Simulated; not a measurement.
# Li2SnZn, HSE06 with spin-orbit coupling: a self-consistent calculation at fixed positions

Program: an electronic-structure code (development build), plane waves with its own PAW datasets. The cell is strained, with displaced atoms. It was generated, and needn't be a real material.

## Input

Lengths are in Å, energies in eV and positions fractional. Keys for the starting density, mixing and convergence are left out.

```yaml
crystal:
  lattice:
    - [0.000724, 3.246563, 3.24141]
    - [3.20717, -0.013379, 3.255513]
    - [3.232543, 3.286039, -0.038753]
  atoms:
    - { symbol: Li, position: [0.221145, 0.257407, 0.266468] }
    - { symbol: Li, position: [0.739761, 0.752899, 0.762391] }
    - { symbol: Sn, position: [0.954045, 0.001444, 0.035767] }
    - { symbol: Zn, position: [0.510128, 0.50379, 0.482601] }
kpoints:
  mp_grid: { grid: [3, 3, 3], shift: [0, 0, 0] }
magnetization:
  noncollinear: true
  spin_orbit: true
scf:
  occupations: { method: fermi_dirac }
hamiltonian:
  pseudopotentials: { kind: paw_fr }
  xc: hse06
basis:
  ecutwfc: 420
```

## Result

The hybrid ran on the mesh above. Its free energy and density were then corrected to a 5×5×5 mesh, by adding the change that a PBE run showed between the two meshes.

- Free energy: -9755.3165 eV per cell, -2438.8291 eV per atom (its zero depends on the PAW datasets)
- Valence electrons: 32
- k-points at the start of the run: 14
- Spin: spinor wavefunctions, with every site's spin moment under 0.01 μB

Electrons near each atom are the smooth valence density's integral over a sphere (radii in Å: Li 1.40, Sn 1.40, Zn 1.40). The spheres may overlap, only waves up to 11 Å⁻¹ are summed, and the values aren't ionic charges.

| Atom | Electrons |
|---|---|
| Li 1 | 2.84 |
| Li 2 | 2.83 |
| Sn 3 | 12.27 |
| Zn 4 | 10.98 |

Long-wave Fourier components of the smooth valence density, as its integral over the cell times exp(-iG·r), in electrons:

| h k l | d, Å | Re | Im |
|---|---|---|---|
| 0 0 1 | 3.796 | 0.08 | -3.21 |
| 0 1 0 | 3.757 | 0.23 | 0.14 |
| 1 1 1 | 3.737 | 0.13 | 0.33 |
| 1 0 0 | 3.736 | 0.15 | 3.38 |
| 1 0 1 | 3.273 | 13.7 | 0.84 |
| 1 1 0 | 3.267 | 13.3 | 1.29 |
| 0 1 1 | 3.219 | 13.3 | -0.77 |
| 0 1 -1 | 2.331 | 16.4 | 0.56 |
| 1 1 2 | 2.304 | 16.3 | -0.39 |
| 1 0 -1 | 2.302 | 15.5 | 2.46 |
| 2 1 1 | 2.294 | 16.0 | 2.15 |
| 1 -1 0 | 2.286 | 16.1 | 2.00 |
| 1 2 1 | 2.285 | 16.4 | 0.16 |
| 1 0 2 | 1.985 | -1.34 | -1.82 |

This state isn't known to be the ground state.
